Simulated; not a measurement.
# Co2O4H2, r2SCAN: a self-consistent calculation at fixed positions

Program: an electronic-structure code (development build), plane waves with its own PAW datasets. The cell is disordered. It was generated, and needn't be a real material.

## Input

Lengths are in Å, energies in eV and positions fractional. Keys for the starting density, mixing and convergence are left out.

```yaml
crystal:
  lattice:
    - [4.288597, -0.892491, -1.022472]
    - [-0.214, 3.770859, -0.78128]
    - [0.19152, 0.354625, 4.332136]
  atoms:
    - { symbol: Co, position: [0.557826, 0.395046, 0.122549] }
    - { symbol: Co, position: [0.048565, 0.632867, 0.847491] }
    - { symbol: O, position: [0.096972, 0.685789, 0.365888] }
    - { symbol: O, position: [0.513731, 0.916604, 0.422686] }
    - { symbol: O, position: [0.842599, 0.971657, 0.180013] }
    - { symbol: O, position: [0.249466, 0.160161, 0.612684] }
    - { symbol: H, position: [0.826779, 0.221448, 0.489865] }
    - { symbol: H, position: [0.211517, 0.045949, 0.23447] }
kpoints:
  mp_grid: { grid: [4, 5, 4], shift: [0.5, 0.0, 0.5] }
magnetization:
  spin_polarized: false
scf:
  occupations: { method: fermi_dirac }
  lower_state_search: "off"
hamiltonian:
  pseudopotentials: { kind: paw }
  xc: r2scan
basis:
  ecutwfc: 500
```

## Result

- Free energy: -12548.4354 eV per cell, -1568.5544 eV per atom (its zero depends on the PAW datasets)
- Energy extrapolated to zero smearing: -12548.2621 eV per cell
- Valence electrons: 60
- k-points at the start of the run: 40
- Spin: not polarised

Electrons near each atom are the smooth valence density's integral over a sphere (radii in Å: Co 1.39, O 0.95, H 0.66). The spheres may overlap, only waves up to 11 Å⁻¹ are summed, and the values aren't ionic charges.

| Atom | Electrons |
|---|---|
| Co 1 | 16.08 |
| Co 2 | 16.12 |
| O 3 | 5.45 |
| O 4 | 5.40 |
| O 5 | 5.46 |
| O 6 | 5.40 |
| H 7 | 0.49 |
| H 8 | 0.50 |

Long-wave Fourier components of the smooth valence density, as the integral over the cell of the density times exp(-iG·r), in electrons:

| h k l | d, Å | Re | Im |
|---|---|---|---|
| 1 0 0 | 4.286 | 2.70 | -2.57 |
| 0 0 1 | 4.199 | 8.26 | -6.34 |
| 0 1 0 | 3.722 | -9.66 | 4.44 |
| 1 0 -1 | 3.423 | -10.0 | -8.66 |
| 1 -1 0 | 3.203 | -5.12 | -16.5 |
| 0 1 -1 | 3.058 | -8.07 | 2.27 |
| 1 0 1 | 2.703 | 10.1 | 20.4 |
| 1 -1 -1 | 2.579 | 1.57 | 0.28 |
| 0 1 1 | 2.575 | -18.6 | -3.89 |
| 1 1 0 | 2.534 | 2.11 | 16.7 |
| 1 -1 1 | 2.516 | 3.42 | -17.2 |
| 1 1 -1 | 2.464 | 10.2 | 23.8 |
| 2 0 0 | 2.143 | 15.2 | -13.1 |
| 2 0 -1 | 2.118 | 8.46 | -3.28 |

This state isn't known to be the ground state. Spin polarisation was switched off, and a magnetic state may lie much lower.
